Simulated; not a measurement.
# RbO8PdSe2, PBE: a self-consistent calculation at fixed positions

Program: an electronic-structure code (development build), plane waves with its own PAW datasets. The cell is a known structure type with other elements put in, then strained and with its atoms displaced. It was generated, and needn't be a real material.

## Input

Lengths are in Å, energies in eV and positions fractional. Keys for the starting density, mixing and convergence are left out.

```yaml
crystal:
  lattice:
    - [0.053816, 5.205344, -0.003002]
    - [5.250631, -2.547138, 0.087865]
    - [3.116181, 0.037708, -6.624694]
  atoms:
    - { symbol: Rb, position: [0.527431, 0.993558, 0.503918] }
    - { symbol: O, position: [0.69022, 0.355404, 0.085537] }
    - { symbol: O, position: [0.317722, 0.672007, 0.930349] }
    - { symbol: Pd, position: [0.026995, 0.014002, 0.99936] }
    - { symbol: O, position: [0.376219, 0.241415, 0.778064] }
    - { symbol: O, position: [0.139298, 0.769126, 0.207171] }
    - { symbol: O, position: [0.641381, 0.764592, 0.21155] }
    - { symbol: O, position: [0.858847, 0.21919, 0.788945] }
    - { symbol: Se, position: [0.741334, 0.426162, 0.84685] }
    - { symbol: Se, position: [0.290518, 0.598998, 0.145226] }
    - { symbol: O, position: [0.84807, 0.719398, 0.664055] }
    - { symbol: O, position: [0.137402, 0.279436, 0.322844] }
kpoints:
  mp_grid: { grid: [4, 4, 3], shift: [0.0, 0.0, 0.0] }
magnetization:
  spin_polarized: false
scf:
  occupations: { method: tetrahedron }
  lower_state_search: "off"
hamiltonian:
  pseudopotentials: { kind: paw }
  xc: pbe
basis:
  ecutwfc: 420
```

## Result

- Free energy: -25704.7242 eV per cell, -2142.0603 eV per atom (its zero depends on the PAW datasets)
- Valence electrons: 107
- k-points at the start of the run: 26
- Spin: not polarised

Electrons near each atom are the smooth valence density's integral over a sphere (radii in Å: Rb 1.40, O 0.95, Pd 1.40, Se 1.40). The spheres may overlap, only waves up to 11 Å⁻¹ are summed, and the values aren't ionic charges.

| Atom | Electrons |
|---|---|
| Rb 1 | 7.46 |
| O 2 | 5.72 |
| O 3 | 6.08 |
| Pd 4 | 17.43 |
| O 5 | 5.54 |
| O 6 | 5.78 |
| O 7 | 5.58 |
| O 8 | 5.68 |
| Se 9 | 17.55 |
| Se 10 | 18.52 |
| O 11 | 5.78 |
| O 12 | 5.70 |

Long-wave Fourier components of the smooth valence density, as its integral over the cell times exp(-iG·r), in electrons:

| h k l | d, Å | Re | Im |
|---|---|---|---|
| 0 0 1 | 6.675 | 35.4 | 0.00 |
| 0 1 1 | 4.996 | 9.69 | 0.39 |
| 0 1 0 | 4.812 | -6.63 | 1.25 |
| 1 0 0 | 4.613 | 6.30 | -0.19 |
| 1 -1 0 | 4.543 | 0.12 | 0.23 |
| 1 0 1 | 4.205 | -11.8 | -3.01 |
| 1 -1 -1 | 4.145 | -15.8 | -1.12 |
| 0 1 2 | 3.496 | 40.7 | 1.34 |
| 1 0 -1 | 3.486 | 30.2 | -4.41 |
| 1 -1 1 | 3.459 | 23.7 | -1.78 |
| 0 0 2 | 3.337 | -6.13 | -2.15 |
| 0 1 -1 | 3.311 | -22.1 | 0.67 |
| 1 0 2 | 3.002 | -4.06 | -0.43 |
| 1 -1 -2 | 2.977 | -2.90 | 1.57 |

This state isn't known to be the ground state.
